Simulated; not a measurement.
# O4Ca2Zn2Cl2, PBE: a self-consistent calculation at fixed positions

Program: an electronic-structure code (development build), plane waves with its own PAW datasets. The cell is a known structure type with other elements put in, then strained and with its atoms displaced. It was generated, and needn't be a real material.

## Input

Lengths are in Å, energies in eV and positions fractional. Keys for the starting density, mixing and convergence are left out.

```yaml
crystal:
  lattice:
    - [-0.074644, 3.726548, 0.004565]
    - [4.938536, -1.960761, -0.012788]
    - [2.015938, -0.049845, -8.230497]
  atoms:
    - { symbol: O, position: [0.661898, 0.389434, 0.933654] }
    - { symbol: O, position: [0.349815, 0.619733, 0.062685] }
    - { symbol: Ca, position: [0.598007, 0.211652, 0.690583] }
    - { symbol: Ca, position: [0.437577, 0.809162, 0.300416] }
    - { symbol: Zn, position: [0.098371, 0.263222, 0.970458] }
    - { symbol: Zn, position: [0.8579, 0.746938, 0.005119] }
    - { symbol: Cl, position: [0.332292, 0.666662, 0.613293] }
    - { symbol: Cl, position: [0.683655, 0.333466, 0.359714] }
    - { symbol: O, position: [0.046136, 0.058811, 0.828764] }
    - { symbol: O, position: [0.028561, 0.954244, 0.144168] }
kpoints:
  mp_grid: { grid: [5, 4, 3], shift: [0.0, 0.0, 0.5] }
magnetization:
  spin_polarized: false
scf:
  occupations: { method: fermi_dirac }
  lower_state_search: "off"
hamiltonian:
  pseudopotentials: { kind: paw }
  xc: pbe
basis:
  ecutwfc: 420
```

## Result

- Free energy: -14706.1219 eV per cell, -1470.6122 eV per atom (its zero depends on the PAW datasets)
- Energy extrapolated to zero smearing: -14706.0637 eV per cell
- Valence electrons: 82
- k-points at the start of the run: 31
- Spin: not polarised

Electrons near each atom are the smooth valence density's integral over a sphere (radii in Å: O 0.95, Ca 1.40, Zn 1.40, Cl 1.28). The spheres may overlap, only waves up to 11 Å⁻¹ are summed, and the values aren't ionic charges.

| Atom | Electrons |
|---|---|
| O 1 | 5.62 |
| O 2 | 5.62 |
| Ca 3 | 8.64 |
| Ca 4 | 8.60 |
| Zn 5 | 12.64 |
| Zn 6 | 12.94 |
| Cl 7 | 6.30 |
| Cl 8 | 6.28 |
| O 9 | 5.81 |
| O 10 | 5.78 |

Long-wave Fourier components of the smooth valence density, as its integral over the cell times exp(-iG·r), in electrons:

| h k l | d, Å | Re | Im |
|---|---|---|---|
| 0 0 1 | 8.226 | 24.3 | 1.44 |
| 0 1 0 | 4.755 | 0.28 | -0.49 |
| 0 1 1 | 4.625 | 14.1 | -0.17 |
| 0 0 2 | 4.113 | 10.4 | 1.66 |
| 0 1 -1 | 3.746 | -14.2 | 0.85 |
| 0 1 2 | 3.562 | -1.37 | 1.63 |
| 1 -1 0 | 3.514 | 5.60 | 0.82 |
| 1 0 0 | 3.424 | 2.29 | 1.10 |
| 1 -1 -1 | 3.343 | 17.8 | -1.45 |
| 1 0 1 | 3.260 | 16.8 | 2.74 |
| 1 -1 1 | 3.130 | 23.4 | 1.81 |
| 1 0 -1 | 3.071 | 19.9 | -1.64 |
| 1 -1 -2 | 2.800 | 10.1 | 0.92 |
| 0 1 -2 | 2.797 | -19.9 | 2.88 |

This state isn't known to be the ground state.
